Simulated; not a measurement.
# O6Ba2Pb2, r2SCANh: a self-consistent calculation at fixed positions

Program: an electronic-structure code (development build), plane waves with its own PAW datasets. The cell matches entry 1526064 of the Crystallography Open Database, at 1.007 times its volume per atom.

## Input

Lengths are in Å, energies in eV and positions fractional. Keys for the starting density, mixing and convergence are left out.

```yaml
crystal:
  lattice:
    - [0.040919, 4.249673, 4.274677]
    - [0.040919, -4.249673, 4.274677]
    - [4.245834, 0.0, -4.274677]
  atoms:
    - { symbol: O, position: [0.7235, 0.2765, 0.0] }
    - { symbol: O, position: [0.2765, 0.7235, 0.0] }
    - { symbol: Ba, position: [0.2532, 0.2532, 0.0042] }
    - { symbol: Ba, position: [0.7468, 0.7468, 0.9958] }
    - { symbol: Pb, position: [0.5, 0.0, 0.5] }
    - { symbol: Pb, position: [0.0, 0.5, 0.5] }
    - { symbol: O, position: [0.1926, 0.1926, 0.4476] }
    - { symbol: O, position: [0.8074, 0.8074, 0.5524] }
    - { symbol: O, position: [0.285, 0.715, 0.5] }
    - { symbol: O, position: [0.715, 0.285, 0.5] }
kpoints:
  mp_grid: { grid: [2, 2, 3], shift: [0, 0, 0] }
magnetization:
  spin_polarized: false
scf:
  occupations: { method: fermi_dirac, width: 0.1073 }
hamiltonian:
  pseudopotentials: { kind: paw }
  xc: r2scanh
basis:
  ecutwfc: 500
```

## Result

The hybrid ran on the mesh above. Its free energy and density were then corrected to a 4×4×4 mesh, by adding the change that an r2SCAN run showed between the two meshes.

- Free energy: -39182.4483 eV per cell, -3918.2448 eV per atom (its zero depends on the PAW datasets)
- Valence electrons: 84
- k-points at the start of the run: 6
- Spin: not polarised

Electrons near each atom are the smooth valence density's integral over a sphere (radii in Å: O 0.95, Ba 1.40, Pb 1.40). The spheres may overlap, only waves up to 11 Å⁻¹ are summed, and the values aren't ionic charges.

| Atom | Electrons |
|---|---|
| O 1 | 5.69 |
| O 2 | 5.69 |
| Ba 3 | 7.35 |
| Ba 4 | 7.35 |
| Pb 5 | 12.18 |
| Pb 6 | 12.18 |
| O 7 | 5.69 |
| O 8 | 5.69 |
| O 9 | 5.69 |
| O 10 | 5.69 |

Long-wave Fourier components of the smooth valence density, as its integral over the cell times exp(-iG·r), in electrons:

| h k l | d, Å | Re | Im |
|---|---|---|---|
| 0 1 0 | 4.947 | -0.61 | 0.00 |
| 1 0 0 | 4.947 | -0.61 | 0.00 |
| 0 1 -1 | 4.915 | 0.31 | 0.00 |
| 1 0 -1 | 4.915 | 0.31 | 0.00 |
| 0 0 1 | 4.287 | -18.4 | 0.00 |
| 1 1 -1 | 4.275 | 18.2 | 0.00 |
| 1 -1 0 | 4.250 | -17.3 | 0.00 |
| 1 1 0 | 3.041 | -10.4 | 0.00 |
| 1 -1 1 | 3.018 | 12.7 | 0.00 |
| 1 -1 -1 | 3.018 | 12.7 | 0.00 |
| 0 2 -1 | 3.014 | -13.7 | 0.00 |
| 2 0 -1 | 3.014 | -13.7 | 0.00 |
| 1 1 -2 | 3.013 | -12.5 | 0.00 |
| 0 1 1 | 2.589 | -5.00 | 0.00 |

This state isn't known to be the ground state.
